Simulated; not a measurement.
# S8Sm4Cu2Cs2, PBE: a self-consistent calculation at fixed positions

Program: an electronic-structure code (development build), plane waves with its own PAW datasets. The cell is a known structure type with other elements put in, then strained and with its atoms displaced. It was generated, and needn't be a real material.

## Input

Lengths are in Å, energies in eV and positions fractional. Keys for the starting density, mixing and convergence are left out.

```yaml
crystal:
  lattice:
    - [4.000669, -0.023176, 0.035924]
    - [2.040581, -6.86574, 0.034708]
    - [-0.123969, 0.033278, -13.923737]
  atoms:
    - { symbol: S, position: [0.272874, 0.484931, 0.396902] }
    - { symbol: S, position: [0.762849, 0.528504, 0.885632] }
    - { symbol: S, position: [0.715953, 0.537717, 0.589427] }
    - { symbol: S, position: [0.277384, 0.486749, 0.107151] }
    - { symbol: Sm, position: [0.35572, 0.263748, 0.938342] }
    - { symbol: Sm, position: [0.616689, 0.728277, 0.436789] }
    - { symbol: Sm, position: [0.61682, 0.735098, 0.066058] }
    - { symbol: Sm, position: [0.368033, 0.273108, 0.571384] }
    - { symbol: Cu, position: [0.843797, 0.332286, 0.758238] }
    - { symbol: Cu, position: [0.165524, 0.66227, 0.252331] }
    - { symbol: S, position: [0.406367, 0.167469, 0.744582] }
    - { symbol: S, position: [0.596413, 0.837314, 0.252214] }
    - { symbol: Cs, position: [0.087508, 0.799755, 0.763592] }
    - { symbol: Cs, position: [0.898212, 0.223553, 0.244302] }
    - { symbol: S, position: [0.977165, 0.008288, 0.003094] }
    - { symbol: S, position: [0.023862, 0.951689, 0.509775] }
kpoints:
  mp_grid: { grid: [5, 3, 2], shift: [0.5, 0.5, 0.0] }
magnetization:
  spin_polarized: false
scf:
  occupations: { method: fermi_dirac }
  lower_state_search: "off"
hamiltonian:
  pseudopotentials: { kind: paw }
  xc: pbe
basis:
  ecutwfc: 420
```

## Result

- Free energy: -64792.7449 eV per cell, -4049.5466 eV per atom (its zero depends on the PAW datasets)
- Energy extrapolated to zero smearing: -64791.1888 eV per cell
- Valence electrons: 168
- k-points at the start of the run: 16
- Spin: not polarised

Electrons near each atom are the smooth valence density's integral over a sphere (radii in Å: S 1.32, Sm 1.40, Cu 1.40, Cs 1.40). The spheres may overlap, only waves up to 11 Å⁻¹ are summed, and the values aren't ionic charges.

| Atom | Electrons |
|---|---|
| S 1 | 5.46 |
| S 2 | 5.47 |
| S 3 | 5.44 |
| S 4 | 5.48 |
| Sm 5 | 13.72 |
| Sm 6 | 13.89 |
| Sm 7 | 13.74 |
| Sm 8 | 13.75 |
| Cu 9 | 18.74 |
| Cu 10 | 18.72 |
| S 11 | 5.55 |
| S 12 | 5.48 |
| Cs 13 | 6.75 |
| Cs 14 | 6.73 |
| S 15 | 5.37 |
| S 16 | 5.33 |

Long-wave Fourier components of the smooth valence density, as its integral over the cell times exp(-iG·r), in electrons:

| h k l | d, Å | Re | Im |
|---|---|---|---|
| 0 0 1 | 13.922 | 1.07 | 0.31 |
| 0 0 2 | 6.961 | -6.70 | 0.95 |
| 0 1 0 | 6.854 | -26.3 | 1.96 |
| 0 1 -1 | 6.160 | -43.7 | -4.91 |
| 0 1 1 | 6.138 | 47.0 | -1.40 |
| 0 1 -2 | 4.895 | 11.0 | 4.30 |
| 0 1 2 | 4.872 | 9.39 | 0.71 |
| 0 0 3 | 4.641 | -3.90 | 1.07 |
| 1 1 0 | 3.852 | -5.15 | -1.02 |
| 0 1 -3 | 3.851 | -9.30 | -1.51 |
| 0 1 3 | 3.834 | 15.3 | -2.56 |
| 1 0 0 | 3.828 | -5.32 | -2.09 |
| 1 1 -1 | 3.730 | -16.0 | 0.84 |
| 1 0 -1 | 3.706 | 16.7 | -1.27 |

This state isn't known to be the ground state.
